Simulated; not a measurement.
# LaSb, r2SCAN with spin-orbit coupling: a self-consistent calculation at fixed positions

Program: an electronic-structure code (development build), plane waves with its own PAW datasets. The cell is a known structure type with other elements put in, at an estimated volume. It was generated, and needn't be a real material.

## Input

Lengths are in Å, energies in eV and positions fractional. Keys for the starting density, mixing and convergence are left out.

```yaml
crystal:
  lattice:
    - [0.0, 3.21546, 3.21546]
    - [3.21546, 0.0, 3.21546]
    - [3.21546, 3.21546, 0.0]
  atoms:
    - { symbol: La, position: [0.0, 0.0, 0.0] }
    - { symbol: Sb, position: [0.5, 0.5, 0.5] }
kpoints:
  mp_grid: { grid: [5, 5, 5], shift: [0.0, 0.0, 0.0] }
magnetization:
  noncollinear: true
  spin_orbit: true
scf:
  occupations: { method: fermi_dirac, width: 0.0102 }
hamiltonian:
  pseudopotentials: { kind: paw_fr }
  xc: r2scan
basis:
  ecutwfc: 500
```

## Result

- Free energy: -12742.0090 eV per cell, -6371.0045 eV per atom (its zero depends on the PAW datasets)
- Energy extrapolated to zero smearing: -12742.0087 eV per cell
- Valence electrons: 26
- k-points at the start of the run: 10
- Spin: spinor wavefunctions, with every site's spin moment under 0.01 μB

Electrons near each atom are the smooth valence density's integral over a sphere (radii in Å: La 1.40, Sb 1.40). The spheres may overlap, only waves up to 11 Å⁻¹ are summed, and the values aren't ionic charges.

| Atom | Electrons |
|---|---|
| La 1 | 8.16 |
| Sb 2 | 13.34 |

Long-wave Fourier components of the smooth valence density, as its integral over the cell times exp(-iG·r), in electrons:

| h k l | d, Å | Re | Im |
|---|---|---|---|
| 0 0 1 | 3.713 | -5.12 | 0.00 |
| 0 1 0 | 3.713 | -5.12 | 0.00 |
| 1 0 0 | 3.713 | -5.12 | 0.00 |
| 1 1 1 | 3.713 | -5.12 | 0.00 |
| 0 1 1 | 3.216 | 13.9 | 0.00 |
| 1 0 1 | 3.216 | 13.9 | 0.00 |
| 1 1 0 | 3.216 | 13.9 | 0.00 |
| 0 1 -1 | 2.274 | 8.90 | 0.00 |
| 1 0 -1 | 2.274 | 8.90 | 0.00 |
| 1 1 2 | 2.274 | 8.90 | 0.00 |
| 1 2 1 | 2.274 | 8.90 | 0.00 |
| 1 -1 0 | 2.274 | 8.90 | 0.00 |
| 2 1 1 | 2.274 | 8.90 | 0.00 |
| 1 1 -1 | 1.939 | -4.26 | 0.00 |

This state isn't known to be the ground state.
